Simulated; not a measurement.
# Pd2GaTb, PBE: a self-consistent calculation at fixed positions

Program: an electronic-structure code (development build), plane waves with its own PAW datasets. The cell is disordered. It was generated, and needn't be a real material.

## Input

Lengths are in Å, energies in eV and positions fractional. Keys for the starting density, mixing and convergence are left out.

```yaml
crystal:
  lattice:
    - [4.078224, -0.631164, 0.514973]
    - [0.131231, 3.849408, -0.16484]
    - [0.522629, 0.019681, 4.809113]
  atoms:
    - { symbol: Pd, position: [0.641758, 0.982607, 0.123097] }
    - { symbol: Pd, position: [0.693725, 0.473784, 0.785373] }
    - { symbol: Ga, position: [0.053162, 0.62917, 0.213893] }
    - { symbol: Tb, position: [0.250471, 0.936676, 0.682086] }
kpoints:
  mp_grid: { grid: [5, 5, 4], shift: [0.0, 0.0, 0.5] }
magnetization:
  spin_polarized: false
scf:
  occupations: { method: fermi_dirac }
  lower_state_search: "off"
hamiltonian:
  pseudopotentials: { kind: paw }
  xc: pbe
basis:
  ecutwfc: 420
```

## Result

- Free energy: -27668.6504 eV per cell, -6917.1626 eV per atom (its zero depends on the PAW datasets)
- Energy extrapolated to zero smearing: -27668.2370 eV per cell
- Valence electrons: 68
- k-points at the start of the run: 50
- Spin: not polarised

Electrons near each atom are the smooth valence density's integral over a sphere (radii in Å: Pd 1.40, Ga 1.40, Tb 1.40). The spheres may overlap, only waves up to 11 Å⁻¹ are summed, and the values aren't ionic charges.

| Atom | Electrons |
|---|---|
| Pd 1 | 17.53 |
| Pd 2 | 17.49 |
| Ga 3 | 12.14 |
| Tb 4 | 17.10 |

Long-wave Fourier components of the smooth valence density, as its integral over the cell times exp(-iG·r), in electrons:

| h k l | d, Å | Re | Im |
|---|---|---|---|
| 0 0 1 | 4.710 | 10.2 | 7.19 |
| 1 0 0 | 4.020 | -3.85 | 6.60 |
| 0 1 0 | 3.826 | 5.69 | 12.0 |
| 1 0 1 | 3.469 | -0.93 | 6.72 |
| 0 1 -1 | 2.979 | -5.10 | 3.53 |
| 0 1 1 | 2.959 | 4.96 | -3.26 |
| 1 -1 0 | 2.952 | -16.5 | -16.3 |
| 1 0 -1 | 2.765 | -7.00 | 19.0 |
| 1 -1 1 | 2.719 | 18.1 | 16.9 |
| 1 1 0 | 2.620 | -1.61 | -3.69 |
| 1 1 1 | 2.443 | 22.0 | 24.3 |
| 0 0 2 | 2.355 | -21.2 | -15.7 |
| 1 -1 -1 | 2.328 | -21.5 | -2.19 |
| 1 0 2 | 2.268 | -8.37 | 2.00 |

This state isn't known to be the ground state.
